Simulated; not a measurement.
# AuAgCs2Br6, PBEsol with spin-orbit coupling: a self-consistent calculation at fixed positions

Program: an electronic-structure code (development build), plane waves with its own PAW datasets. The cell is a known structure type with other elements put in, at an estimated volume. It was generated, and needn't be a real material.

## Input

Lengths are in Å, energies in eV and positions fractional. Keys for the starting density, mixing and convergence are left out.

```yaml
crystal:
  lattice:
    - [0.0, 5.549757, 5.549757]
    - [5.549757, 0.0, 5.549757]
    - [5.549757, 5.549757, 0.0]
  atoms:
    - { symbol: Au, position: [0.0, 0.0, 0.0] }
    - { symbol: Ag, position: [0.5, 0.5, 0.5] }
    - { symbol: Cs, position: [0.25, 0.25, 0.25] }
    - { symbol: Cs, position: [0.75, 0.75, 0.75] }
    - { symbol: Br, position: [0.25055, 0.74945, 0.25055] }
    - { symbol: Br, position: [0.25055, 0.74945, 0.74945] }
    - { symbol: Br, position: [0.74945, 0.25055, 0.74945] }
    - { symbol: Br, position: [0.74945, 0.25055, 0.25055] }
    - { symbol: Br, position: [0.25055, 0.25055, 0.74945] }
    - { symbol: Br, position: [0.74945, 0.74945, 0.25055] }
kpoints:
  mp_grid: { grid: [3, 3, 3], shift: [0.0, 0.0, 0.0] }
magnetization:
  noncollinear: true
  spin_orbit: true
scf:
  occupations: { method: fermi_dirac, width: 0.0177 }
hamiltonian:
  pseudopotentials: { kind: paw_fr }
  xc: pbesol
basis:
  ecutwfc: 420
```

## Result

- Free energy: -48177.7731 eV per cell, -4817.7773 eV per atom (its zero depends on the PAW datasets)
- Energy extrapolated to zero smearing: -48177.7688 eV per cell
- Valence electrons: 98
- k-points at the start of the run: 4
- Spin: spinor wavefunctions, with every site's spin moment under 0.01 μB

Electrons near each atom are the smooth valence density's integral over a sphere (radii in Å: Au 1.40, Ag 1.40, Cs 1.40, Br 1.40). The spheres may overlap, only waves up to 11 Å⁻¹ are summed, and the values aren't ionic charges.

| Atom | Electrons |
|---|---|
| Au 1 | 17.55 |
| Ag 2 | 17.87 |
| Cs 3 | 6.67 |
| Cs 4 | 6.67 |
| Br 5 | 5.99 |
| Br 6 | 5.99 |
| Br 7 | 5.99 |
| Br 8 | 5.99 |
| Br 9 | 5.99 |
| Br 10 | 5.99 |

Long-wave Fourier components of the smooth valence density, as its integral over the cell times exp(-iG·r), in electrons:

| h k l | d, Å | Re | Im |
|---|---|---|---|
| 0 0 1 | 6.408 | -0.39 | 0.00 |
| 0 1 0 | 6.408 | -0.39 | 0.00 |
| 1 0 0 | 6.408 | -0.39 | 0.00 |
| 1 1 1 | 6.408 | -0.39 | 0.00 |
| 0 1 1 | 5.550 | 31.1 | 0.00 |
| 1 0 1 | 5.550 | 31.1 | 0.00 |
| 1 1 0 | 5.550 | 31.1 | 0.00 |
| 1 2 1 | 3.924 | 29.3 | 0.00 |
| 2 1 1 | 3.924 | 29.3 | 0.00 |
| 0 1 -1 | 3.924 | 29.3 | 0.00 |
| 1 0 -1 | 3.924 | 29.3 | 0.00 |
| 1 1 2 | 3.924 | 29.3 | 0.00 |
| 1 -1 0 | 3.924 | 29.3 | 0.00 |
| 0 1 2 | 3.347 | -0.79 | 0.00 |

This state isn't known to be the ground state.
